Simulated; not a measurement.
# Sc3SnB, r2SCAN: a self-consistent calculation at fixed positions

Program: an electronic-structure code (development build), plane waves with its own PAW datasets. The cell is strained, with displaced atoms. It was generated, and needn't be a real material.

## Input

Lengths are in Å, energies in eV and positions fractional. Keys for the starting density, mixing and convergence are left out.

```yaml
crystal:
  lattice:
    - [4.556798, -0.046835, -0.039535]
    - [-0.046835, 4.436538, -0.03615]
    - [-0.039535, -0.03615, 4.537611]
  atoms:
    - { symbol: Sc, position: [0.002994, 0.496571, 0.502464] }
    - { symbol: Sc, position: [0.501307, 0.004512, 0.506378] }
    - { symbol: Sc, position: [0.507493, 0.492676, 0.995277] }
    - { symbol: Sn, position: [0.995581, 0.01208, 0.002836] }
    - { symbol: B, position: [0.494662, 0.509703, 0.496817] }
kpoints:
  mp_grid: { grid: [4, 4, 4], shift: [0.0, 0.0, 0.0] }
magnetization:
  spin_polarized: false
scf:
  occupations: { method: gaussian, width: 0.2197 }
  lower_state_search: "off"
hamiltonian:
  pseudopotentials: { kind: paw }
  xc: r2scan
basis:
  ecutwfc: 500
```

## Result

- Free energy: -12620.1204 eV per cell, -2524.0241 eV per atom (its zero depends on the PAW datasets)
- Energy extrapolated to zero smearing: -12620.1013 eV per cell
- Valence electrons: 50
- k-points at the start of the run: 36
- Spin: not polarised

Electrons near each atom are the smooth valence density's integral over a sphere (radii in Å: Sc 1.40, Sn 1.40, B 1.15). The spheres may overlap, only waves up to 11 Å⁻¹ are summed, and the values aren't ionic charges.

| Atom | Electrons |
|---|---|
| Sc 1 | 9.69 |
| Sc 2 | 9.76 |
| Sc 3 | 9.70 |
| Sn 4 | 12.42 |
| B 5 | 3.14 |

Long-wave Fourier components of the smooth valence density, as its integral over the cell times exp(-iG·r), in electrons:

| h k l | d, Å | Re | Im |
|---|---|---|---|
| 1 0 0 | 4.556 | 0.10 | 0.52 |
| 0 0 1 | 4.537 | 0.10 | 0.47 |
| 0 1 0 | 4.435 | 0.08 | -1.46 |
| 1 0 -1 | 3.243 | 3.89 | 1.18 |
| 1 -1 0 | 3.212 | 3.75 | 0.59 |
| 0 1 -1 | 3.198 | 3.79 | -0.58 |
| 1 0 1 | 3.187 | 3.79 | 0.20 |
| 0 1 1 | 3.146 | 3.73 | -0.88 |
| 1 1 0 | 3.145 | 3.72 | -0.24 |
| 1 -1 -1 | 2.622 | 22.6 | 0.28 |
| 1 -1 1 | 2.621 | 22.7 | -0.30 |
| 1 1 -1 | 2.614 | 22.6 | -0.21 |
| 1 1 1 | 2.556 | 22.1 | -0.78 |
| 2 0 0 | 2.278 | 21.2 | -0.30 |

This state isn't known to be the ground state.
